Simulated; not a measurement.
# Ce2MnN3, LDA +U: a self-consistent calculation at fixed positions

Program: an electronic-structure code (development build), plane waves with its own PAW datasets. The cell matches entry 1005058 of the Crystallography Open Database, at 1.024 times its volume per atom.

## Input

Lengths are in Å, energies in eV and positions fractional. Keys for the starting density, mixing and convergence are left out.

```yaml
crystal:
  lattice:
    - [0.0, 3.471491, 0.0]
    - [3.779324, 0.0, 0.0]
    - [1.889662, 1.735745, -6.278868]
  atoms:
    - { symbol: Ce, position: [0.35332, 0.35332, 0.29336], spin: 1.0 }
    - { symbol: Ce, position: [0.64668, 0.64668, 0.70664], spin: 1.0 }
    - { symbol: Mn, position: [0.0, 0.0, 0.0], spin: 4.5 }
    - { symbol: "N", position: [0.0, 0.5, 0.0], spin: 0.0 }
    - { symbol: "N", position: [0.1638, 0.1638, 0.6724], spin: 0.0 }
    - { symbol: "N", position: [0.8362, 0.8362, 0.3276], spin: 0.0 }
kpoints:
  mp_grid: { grid: [5, 5, 3], shift: [0.5, 0.5, 0.5] }
magnetization:
  spin_polarized: true
scf:
  occupations: { method: methfessel_paxton, width: 0.0129 }
hamiltonian:
  pseudopotentials: { kind: paw }
  xc: lda
  hubbard:
    projectors: all-electron-ortho-atomic
    sites:
      - { species: Ce, l: f, u: 3.09, j: 0.82 }
      - { species: Mn, l: d, u: 6.73, j: 0.47 }
    double_counting: amf
basis:
  ecutwfc: 420
```

## Result

- Free energy: -17768.6242 eV per cell, -2961.4374 eV per atom (its zero depends on the PAW datasets)
- Energy extrapolated to zero smearing: -17768.6242 eV per cell
- Valence electrons: 54
- k-points at the start of the run: 38
- Spin: collinear
- Total spin moment of the cell: about 1.8 μB

Electrons near each atom are the smooth valence density's integral over a sphere (radii in Å: Ce 1.40, Mn 1.40, N 1.02). The spheres may overlap, only waves up to 11 Å⁻¹ are summed, and the values aren't ionic charges. The spin moments are the program's own, from other spheres that don't overlap.

| Atom | Electrons | Spin moment, μB |
|---|---|---|
| Ce 1 | 9.48 | 0.57 |
| Ce 2 | 9.48 | 0.57 |
| Mn 3 | 15.21 | 0.19 |
| N 4 | 5.00 | 0.02 |
| N 5 | 4.81 | 0.01 |
| N 6 | 4.81 | 0.01 |

Long-wave Fourier components of the smooth valence density, as its integral over the cell times exp(-iG·r), in electrons:

| h k l | d, Å | Re | Im |
|---|---|---|---|
| 0 0 1 | 6.279 | 8.76 | 0.00 |
| 0 1 0 | 3.619 | 4.20 | 0.00 |
| 0 1 1 | 3.619 | 4.21 | 0.00 |
| 1 0 0 | 3.346 | 11.9 | 0.00 |
| 1 0 1 | 3.346 | 11.9 | 0.00 |
| 0 0 2 | 3.139 | 1.69 | 0.00 |
| 0 1 2 | 2.805 | 7.67 | 0.00 |
| 0 1 -1 | 2.805 | 7.65 | 0.00 |
| 1 0 2 | 2.672 | 13.3 | 0.00 |
| 1 0 -1 | 2.672 | 13.3 | 0.00 |
| 1 1 1 | 2.557 | 18.9 | 0.00 |
| 1 -1 0 | 2.557 | 18.9 | 0.00 |
| 1 1 0 | 2.368 | 1.97 | 0.00 |
| 1 1 2 | 2.368 | 1.94 | 0.00 |

This state isn't known to be the ground state. An open f shell has many self-consistent states, and a run often ends in a higher one.
